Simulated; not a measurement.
# NiF6Sn, r2SCAN with spin-orbit coupling: a self-consistent calculation at fixed positions

Program: an electronic-structure code (development build), plane waves with its own PAW datasets. The cell is a known structure type with other elements put in, at an estimated volume. It was generated, and needn't be a real material.

## Input

Lengths are in Å, energies in eV and positions fractional. Keys for the starting density, mixing and convergence are left out.

```yaml
crystal:
  lattice:
    - [5.238492, 0.0, 0.0]
    - [-2.619246, 4.536668, 0.0]
    - [-2.619246, 1.512223, 4.620167]
  atoms:
    - { symbol: Ni, position: [0.5, 0.5, 0.5], spin: 2, spin_axis: [-0.07788, 0.34078, -0.93691] }
    - { symbol: F, position: [0.421, 0.981, 0.249] }
    - { symbol: F, position: [0.019, 0.191, 0.249] }
    - { symbol: F, position: [0.809, 0.579, 0.249] }
    - { symbol: F, position: [0.579, 0.019, 0.751] }
    - { symbol: F, position: [0.981, 0.809, 0.751] }
    - { symbol: F, position: [0.191, 0.421, 0.751] }
    - { symbol: Sn, position: [0.0, 0.0, 0.0] }
kpoints:
  mp_grid: { grid: [4, 4, 4], shift: [0.0, 0.0, 0.0] }
magnetization:
  noncollinear: true
  spin_orbit: true
scf:
  occupations: { method: fermi_dirac }
hamiltonian:
  pseudopotentials: { kind: paw_fr }
  xc: r2scan
basis:
  ecutwfc: 500
```

## Result

- Free energy: -16730.8151 eV per cell, -2091.3519 eV per atom (its zero depends on the PAW datasets)
- Energy extrapolated to zero smearing: -16730.8151 eV per cell
- Valence electrons: 74
- k-points at the start of the run: 36
- Spin: spinor wavefunctions
- Total spin moment of the cell: about (-0.2, 0.7, -1.9) μB

Electrons near each atom are the smooth valence density's integral over a sphere (radii in Å: Ni 1.38, F 0.96, Sn 1.40). The spheres may overlap, only waves up to 11 Å⁻¹ are summed, and the values aren't ionic charges. The spin moments are the program's own, under a smooth weight round each atom that overlaps its neighbours', so an atom can show some of a neighbour's spin and they needn't add up to the total.

| Atom | Electrons | Spin moment (x, y, z), μB |
|---|---|---|
| Ni 1 | 16.34 | -0.14, 0.60, -1.65 |
| F 2 | 6.72 | 0.00, 0.01, -0.04 |
| F 3 | 6.71 | 0.00, 0.01, -0.04 |
| F 4 | 6.71 | 0.00, 0.01, -0.04 |
| F 5 | 6.72 | 0.00, 0.01, -0.04 |
| F 6 | 6.71 | 0.00, 0.01, -0.04 |
| F 7 | 6.71 | 0.00, 0.01, -0.04 |
| Sn 8 | 12.76 | 0.00, 0.00, -0.01 |

Long-wave Fourier components of the smooth valence density, as its integral over the cell times exp(-iG·r), in electrons:

| h k l | d, Å | Re | Im |
|---|---|---|---|
| 0 0 1 | 4.620 | -4.69 | 0.00 |
| 0 1 0 | 4.312 | 1.00 | 0.00 |
| 1 0 0 | 4.312 | 1.00 | 0.00 |
| 1 -1 -1 | 4.312 | 1.00 | 0.00 |
| 0 1 1 | 3.796 | 19.7 | 0.00 |
| 1 0 -1 | 3.796 | 19.7 | 0.00 |
| 1 -1 0 | 3.796 | 19.7 | 0.00 |
| 1 0 1 | 2.754 | 23.8 | 0.00 |
| 1 -1 -2 | 2.754 | 23.8 | 0.00 |
| 0 1 -1 | 2.754 | 23.8 | 0.00 |
| 1 1 0 | 2.619 | 6.19 | 0.00 |
| 1 -2 -1 | 2.619 | 6.19 | 0.00 |
| 2 -1 -1 | 2.619 | 6.19 | 0.00 |
| 0 1 2 | 2.365 | -9.87 | 0.00 |

This state isn't known to be the ground state.
